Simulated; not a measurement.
# SiAg3, a composed functional: a self-consistent calculation at fixed positions

Program: an electronic-structure code (development build), plane waves with its own PAW datasets. The cell is a known structure type with other elements put in, then strained and with its atoms displaced. It was generated, and needn't be a real material.

## Input

Lengths are in Å, energies in eV and positions fractional. Keys for the starting density, mixing and convergence are left out.

```yaml
crystal:
  lattice:
    - [2.749169, -0.022426, -0.001106]
    - [-0.035994, 4.570739, -0.023837]
    - [-0.001918, -0.025742, 4.799215]
  atoms:
    - { symbol: Si, position: [0.031671, 0.998799, 0.985332] }
    - { symbol: Ag, position: [0.480409, 0.952636, 0.423915] }
    - { symbol: Ag, position: [0.929713, 0.51161, 0.669951] }
    - { symbol: Ag, position: [0.548996, 0.526723, 0.146596] }
kpoints:
  mp_grid: { grid: [4, 3, 3], shift: [0, 0, 0] }
magnetization:
  spin_polarized: false
scf:
  occupations: { method: fermi_dirac }
hamiltonian:
  pseudopotentials: { kind: paw }
  xc: { exchange: pbe, correlation: pbe, exx: { coeff: 0.412 } }
basis:
  ecutwfc: 420
```

## Result

The hybrid ran on the mesh above. Its free energy and density were then corrected to a 7×4×4 mesh, by adding the change that a PBE run showed between the two meshes.

- Free energy: -23419.5394 eV per cell, -5854.8848 eV per atom (its zero depends on the PAW datasets)
- Valence electrons: 61
- k-points at the start of the run: 19
- Spin: not polarised

Electrons near each atom are the smooth valence density's integral over a sphere (radii in Å: Si 1.40, Ag 1.40). The spheres may overlap, only waves up to 11 Å⁻¹ are summed, and the values aren't ionic charges.

| Atom | Electrons |
|---|---|
| Si 1 | 3.36 |
| Ag 2 | 18.50 |
| Ag 3 | 18.35 |
| Ag 4 | 18.51 |

Long-wave Fourier components of the smooth valence density, as its integral over the cell times exp(-iG·r), in electrons:

| h k l | d, Å | Re | Im |
|---|---|---|---|
| 0 0 1 | 4.799 | -9.87 | -5.86 |
| 0 1 0 | 4.570 | -13.9 | 8.41 |
| 0 1 -1 | 3.327 | -14.5 | 4.40 |
| 0 1 1 | 3.292 | -8.90 | -9.62 |
| 1 0 0 | 2.749 | -11.5 | 7.03 |
| 0 0 2 | 2.400 | -2.08 | -10.2 |
| 1 0 -1 | 2.386 | 0.95 | -20.0 |
| 1 0 1 | 2.384 | -3.00 | 21.7 |
| 1 -1 0 | 2.373 | -8.55 | -4.77 |
| 1 1 0 | 2.339 | -9.40 | -12.5 |
| 0 2 0 | 2.285 | 27.4 | 0.82 |
| 0 1 -2 | 2.134 | 12.5 | -22.7 |
| 1 -1 1 | 2.131 | 21.0 | -9.99 |
| 1 -1 -1 | 2.123 | 13.6 | 9.87 |

This state isn't known to be the ground state.
